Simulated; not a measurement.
# NiNEu, a composed functional: a self-consistent calculation at fixed positions

Program: an electronic-structure code (development build), plane waves with its own PAW datasets. The cell is a known structure type with other elements put in, at an estimated volume. It was generated, and needn't be a real material.

## Input

Lengths are in Å, energies in eV and positions fractional. Keys for the starting density, mixing and convergence are left out.

```yaml
crystal:
  lattice:
    - [2.274575, 3.939675, 0.0]
    - [-2.274575, 3.939675, 0.0]
    - [0.0, 0.0, 4.285255]
  atoms:
    - { symbol: Ni, position: [0.6667, 0.6666, 0.0] }
    - { symbol: "N", position: [0.6667, 0.6666, 0.5] }
    - { symbol: Eu, position: [0.0, 0.0, 0.5] }
kpoints:
  mp_grid: { grid: [3, 3, 3], shift: [0, 0, 0] }
magnetization:
  spin_polarized: false
scf:
  occupations: { method: fermi_dirac, width: 0.017 }
hamiltonian:
  pseudopotentials: { kind: paw }
  xc:
    exchange: pbe
    correlation: pbe
    exx: { coeff: 0.419, omega: 0.205 }
basis:
  ecutwfc: 420
```

## Result

The hybrid ran on the mesh above. Its free energy and density were then corrected to a 5×5×4 mesh, by adding the change that a PBE run showed between the two meshes.

- Free energy: -14982.6826 eV per cell, -4994.2275 eV per atom (its zero depends on the PAW datasets)
- Valence electrons: 40
- Spin: not polarised

Electrons near each atom are the smooth valence density's integral over a sphere (radii in Å: Ni 1.38, N 1.02, Eu 1.40). The spheres may overlap, only waves up to 11 Å⁻¹ are summed, and the values aren't ionic charges.

| Atom | Electrons |
|---|---|
| Ni 1 | 17.33 |
| N 2 | 4.68 |
| Eu 3 | 14.30 |

Long-wave Fourier components of the smooth valence density, as its integral over the cell times exp(-iG·r), in electrons:

| h k l | d, Å | Re | Im |
|---|---|---|---|
| 0 0 1 | 4.285 | -0.87 | 0.00 |
| 0 1 0 | 3.940 | 1.79 | 16.8 |
| 1 0 0 | 3.940 | 1.80 | 16.8 |
| 1 1 0 | 3.940 | 1.80 | -16.8 |
| 0 1 1 | 2.900 | -14.2 | 8.68 |
| 0 1 -1 | 2.900 | -14.2 | 8.68 |
| 1 0 1 | 2.900 | -14.2 | 8.68 |
| 1 0 -1 | 2.900 | -14.2 | 8.68 |
| 1 1 1 | 2.900 | -14.2 | -8.68 |
| 1 1 -1 | 2.900 | -14.2 | -8.68 |
| 1 2 0 | 2.275 | 21.0 | 0.01 |
| 1 -1 0 | 2.275 | 21.0 | -0.01 |
| 2 1 0 | 2.275 | 21.0 | 0.00 |
| 0 0 2 | 2.143 | 20.2 | 0.00 |

This state isn't known to be the ground state.
